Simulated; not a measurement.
# GaIr, a composed functional: a self-consistent calculation at fixed positions

Program: an electronic-structure code (development build), plane waves with its own PAW datasets. The cell is a known structure type with other elements put in, then strained and with its atoms displaced. It was generated, and needn't be a real material.

## Input

Lengths are in Å, energies in eV and positions fractional. Keys for the starting density, mixing and convergence are left out.

```yaml
crystal:
  lattice:
    - [3.094456, -0.074054, 0.016965]
    - [-0.074054, 3.023491, 0.002846]
    - [0.016965, 0.002846, 2.959628]
  atoms:
    - { symbol: Ga, position: [0.009678, 0.996814, 0.033636] }
    - { symbol: Ir, position: [0.495666, 0.517868, 0.520821] }
kpoints:
  mp_grid: { grid: [4, 4, 4], shift: [0, 0, 0] }
magnetization:
  spin_polarized: false
scf:
  occupations: { method: fermi_dirac }
hamiltonian:
  pseudopotentials: { kind: paw }
  xc:
    exchange: pbe
    correlation: pbe
    exx: { coeff: 0.44, omega: 0.172 }
basis:
  ecutwfc: 420
```

## Result

The hybrid ran on the mesh above. Its free energy and density were then corrected to a 6×6×6 mesh, by adding the change that a PBE run showed between the two meshes.

- Free energy: -15723.4951 eV per cell, -7861.7475 eV per atom (its zero depends on the PAW datasets)
- Valence electrons: 30
- k-points at the start of the run: 36
- Spin: not polarised

Electrons near each atom are the smooth valence density's integral over a sphere (radii in Å: Ga 1.40, Ir 1.40). The spheres may overlap, only waves up to 11 Å⁻¹ are summed, and the values aren't ionic charges.

| Atom | Electrons |
|---|---|
| Ga 1 | 12.48 |
| Ir 2 | 16.27 |

Long-wave Fourier components of the smooth valence density, as its integral over the cell times exp(-iG·r), in electrons:

| h k l | d, Å | Re | Im |
|---|---|---|---|
| 1 0 0 | 3.092 | -1.09 | -0.85 |
| 0 1 0 | 3.021 | -0.92 | 1.33 |
| 0 0 1 | 2.959 | -0.98 | -0.61 |
| 1 -1 0 | 2.215 | 14.2 | 0.33 |
| 1 0 1 | 2.150 | 13.4 | -2.64 |
| 1 0 -1 | 2.126 | 13.4 | 2.08 |
| 0 1 1 | 2.116 | 13.2 | -2.89 |
| 0 1 -1 | 2.112 | 13.3 | 1.78 |
| 1 1 0 | 2.110 | 13.4 | -0.82 |
| 1 -1 1 | 1.779 | 1.61 | -1.87 |
| 1 -1 -1 | 1.768 | 2.01 | -0.36 |
| 1 1 1 | 1.726 | 1.91 | -0.65 |
| 1 1 -1 | 1.711 | 1.96 | 0.85 |
| 2 0 0 | 1.546 | 8.58 | -0.52 |

This state isn't known to be the ground state.
